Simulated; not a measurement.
# AsHoS4Zn, PBE +U: a self-consistent calculation at fixed positions

Program: an electronic-structure code (development build), plane waves with its own PAW datasets. The cell is a known structure type with other elements put in, at an estimated volume. It was generated, and needn't be a real material.

## Input

Lengths are in Å, energies in eV and positions fractional. Keys for the starting density, mixing and convergence are left out.

```yaml
crystal:
  lattice:
    - [0.0, 6.074848, 0.0]
    - [6.074848, 0.0, 0.0]
    - [3.037424, 3.037424, -4.718647]
  atoms:
    - { symbol: As, position: [0.75, 0.25, 0.5] }
    - { symbol: Ho, position: [0.5, 0.5, 0.0] }
    - { symbol: S, position: [0.412, 0.9223, 0.7304] }
    - { symbol: S, position: [0.0777, 0.1424, 0.2696] }
    - { symbol: S, position: [0.8576, 0.3473, 0.7304] }
    - { symbol: S, position: [0.6527, 0.588, 0.2696] }
    - { symbol: Zn, position: [0.0, 0.0, 0.0] }
kpoints:
  mp_grid: { grid: [4, 4, 4], shift: [0.0, 0.0, 0.0] }
magnetization:
  spin_polarized: false
scf:
  occupations: { method: methfessel_paxton, width: 0.1476 }
hamiltonian:
  pseudopotentials: { kind: paw }
  xc: pbe
  hubbard:
    projectors: all-electron-ortho-atomic
    sites: [{ species: Ho, l: f, u_eff: 4.08 }]
basis:
  ecutwfc: 420
```

## Result

- Free energy: -23101.6656 eV per cell, -3300.2379 eV per atom (its zero depends on the PAW datasets)
- Energy extrapolated to zero smearing: -23101.6648 eV per cell
- Valence electrons: 72
- k-points at the start of the run: 36 (the crystal's symmetry wasn't imposed)
- Spin: not polarised

Electrons near each atom are the smooth valence density's integral over a sphere (radii in Å: As 1.40, Ho 1.40, S 1.32, Zn 1.40). The spheres may overlap, only waves up to 11 Å⁻¹ are summed, and the values aren't ionic charges.

| Atom | Electrons |
|---|---|
| As 1 | 14.73 |
| Ho 2 | 19.15 |
| S 3 | 5.51 |
| S 4 | 5.50 |
| S 5 | 5.51 |
| S 6 | 5.51 |
| Zn 7 | 11.08 |

Eigenvalues of the Hubbard occupation matrices (for one spin):

- Ho 2 4f: 0.01 0.36 0.99 0.99 1.00 1.00 1.00

Long-wave Fourier components of the smooth valence density, as its integral over the cell times exp(-iG·r), in electrons:

| h k l | d, Å | Re | Im |
|---|---|---|---|
| 0 1 0 | 5.108 | -6.83 | -15.3 |
| 0 1 1 | 5.108 | -6.83 | 15.3 |
| 1 0 0 | 5.108 | -6.83 | 15.3 |
| 1 0 1 | 5.108 | -6.83 | -15.3 |
| 0 0 1 | 4.719 | 12.7 | 0.01 |
| 1 1 1 | 4.296 | 13.6 | 0.00 |
| 1 -1 0 | 4.296 | 13.6 | 0.00 |
| 1 1 0 | 3.176 | 33.1 | -11.1 |
| 1 1 2 | 3.176 | 33.1 | 11.1 |
| 1 -1 1 | 3.176 | 33.1 | -11.1 |
| 1 -1 -1 | 3.176 | 33.1 | 11.1 |
| 0 2 1 | 3.037 | 22.3 | 0.00 |
| 2 0 1 | 3.037 | 22.3 | 0.00 |
| 0 1 2 | 2.793 | -5.24 | -8.31 |

This state isn't known to be the ground state.
